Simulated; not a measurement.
# N2CBr2La2, r2SCAN: a self-consistent calculation at fixed positions

Program: an electronic-structure code (development build), plane waves with its own PAW datasets. The cell is a known structure type with other elements put in, at an estimated volume. It was generated, and needn't be a real material.

## Input

Lengths are in Å, energies in eV and positions fractional. Keys for the starting density, mixing and convergence are left out.

```yaml
crystal:
  lattice:
    - [0.0, 4.322091, 0.0]
    - [4.891941, -2.161046, 0.0]
    - [1.005383, 0.0, -7.302502]
  atoms:
    - { symbol: "N", position: [0.1156, 0.2312, 0.5542] }
    - { symbol: "N", position: [0.8844, 0.7688, 0.4458] }
    - { symbol: C, position: [0.0, 0.0, 0.5] }
    - { symbol: Br, position: [0.37041, 0.74082, 0.85173] }
    - { symbol: Br, position: [0.62959, 0.25918, 0.14827] }
    - { symbol: La, position: [0.31766, 0.63532, 0.27079] }
    - { symbol: La, position: [0.68234, 0.36468, 0.72921] }
kpoints:
  mp_grid: { grid: [5, 4, 3], shift: [0.0, 0.5, 0.0] }
magnetization:
  spin_polarized: false
scf:
  occupations: { method: methfessel_paxton, width: 0.0235 }
  lower_state_search: "off"
hamiltonian:
  pseudopotentials: { kind: paw }
  xc: r2scan
basis:
  ecutwfc: 500
```

## Result

- Free energy: -19145.1580 eV per cell, -2735.0226 eV per atom (its zero depends on the PAW datasets)
- Energy extrapolated to zero smearing: -19145.1581 eV per cell
- Valence electrons: 50
- k-points at the start of the run: 30
- Spin: not polarised

Electrons near each atom are the smooth valence density's integral over a sphere (radii in Å: N 1.02, C 1.06, Br 1.40, La 1.40). The spheres may overlap, only waves up to 11 Å⁻¹ are summed, and the values aren't ionic charges.

| Atom | Electrons |
|---|---|
| N 1 | 5.31 |
| N 2 | 5.31 |
| C 3 | 5.11 |
| Br 4 | 6.21 |
| Br 5 | 6.21 |
| La 6 | 8.19 |
| La 7 | 8.19 |

Long-wave Fourier components of the smooth valence density, as its integral over the cell times exp(-iG·r), in electrons:

| h k l | d, Å | Re | Im |
|---|---|---|---|
| 0 0 1 | 7.303 | -7.59 | 0.00 |
| 0 1 0 | 4.846 | -5.82 | 0.00 |
| 0 1 1 | 4.318 | 2.01 | 0.00 |
| 1 0 0 | 3.947 | -1.65 | 0.00 |
| 1 -1 0 | 3.947 | -1.65 | 0.00 |
| 0 1 -1 | 3.806 | -7.31 | 0.00 |
| 0 0 2 | 3.651 | -3.86 | 0.00 |
| 1 0 1 | 3.556 | -13.6 | 0.00 |
| 1 -1 -1 | 3.556 | -13.6 | 0.00 |
| 1 0 -1 | 3.395 | -7.19 | 0.00 |
| 1 -1 1 | 3.395 | -7.17 | 0.00 |
| 0 1 2 | 3.128 | -3.69 | 0.00 |
| 1 0 2 | 2.758 | 11.7 | 0.00 |
| 1 -1 -2 | 2.758 | 11.7 | 0.00 |

This state isn't known to be the ground state.
